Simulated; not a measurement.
# V2Hf2Si2, r2SCAN: a self-consistent calculation at fixed positions

Program: an electronic-structure code (development build), plane waves with its own PAW datasets. The cell is a known structure type with other elements put in, at an estimated volume. It was generated, and needn't be a real material.

## Input

Lengths are in Å, energies in eV and positions fractional. Keys for the starting density, mixing and convergence are left out.

```yaml
crystal:
  lattice:
    - [3.807126, 0.0, 0.0]
    - [0.0, 3.807126, 0.0]
    - [0.0, 0.0, 7.430851]
  atoms:
    - { symbol: V, position: [0.0, 0.0, 0.0] }
    - { symbol: V, position: [0.5, 0.5, 0.0] }
    - { symbol: Hf, position: [0.5, 0.0, 0.64] }
    - { symbol: Hf, position: [0.0, 0.5, 0.36] }
    - { symbol: Si, position: [0.5, 0.0, 0.255] }
    - { symbol: Si, position: [0.0, 0.5, 0.745] }
kpoints:
  mp_grid: { grid: [5, 5, 3], shift: [0.5, 0.5, 0.5] }
magnetization:
  spin_polarized: false
scf:
  occupations: { method: fermi_dirac }
  lower_state_search: "off"
hamiltonian:
  pseudopotentials: { kind: paw }
  xc: r2scan
basis:
  ecutwfc: 500
```

## Result

- Free energy: -38582.3481 eV per cell, -6430.3913 eV per atom (its zero depends on the PAW datasets)
- Energy extrapolated to zero smearing: -38582.3003 eV per cell
- Valence electrons: 86
- k-points at the start of the run: 12
- Spin: not polarised

Electrons near each atom are the smooth valence density's integral over a sphere (radii in Å: V 1.40, Hf 1.40, Si 1.40). The spheres may overlap, only waves up to 11 Å⁻¹ are summed, and the values aren't ionic charges.

| Atom | Electrons |
|---|---|
| V 1 | 12.14 |
| V 2 | 12.14 |
| Hf 3 | 23.85 |
| Hf 4 | 23.85 |
| Si 5 | 3.56 |
| Si 6 | 3.56 |

Long-wave Fourier components of the smooth valence density, as its integral over the cell times exp(-iG·r), in electrons:

| h k l | d, Å | Re | Im |
|---|---|---|---|
| 0 0 1 | 7.431 | -6.95 | 0.00 |
| 0 0 2 | 3.715 | 8.27 | 0.00 |
| 0 1 1 | 3.388 | 0.00 | 25.8 |
| 0 1 -1 | 3.388 | 0.00 | -25.8 |
| 1 0 1 | 3.388 | 0.00 | -25.8 |
| 1 0 -1 | 3.388 | 0.00 | 25.8 |
| 1 1 0 | 2.692 | -18.4 | 0.00 |
| 1 -1 0 | 2.692 | -18.4 | 0.00 |
| 0 1 2 | 2.659 | 0.00 | -31.0 |
| 0 1 -2 | 2.659 | 0.00 | 31.0 |
| 1 0 2 | 2.659 | 0.00 | 31.0 |
| 1 0 -2 | 2.659 | 0.00 | -31.0 |
| 1 1 1 | 2.531 | 33.8 | 0.00 |
| 1 1 -1 | 2.531 | 33.8 | 0.00 |

This state isn't known to be the ground state.
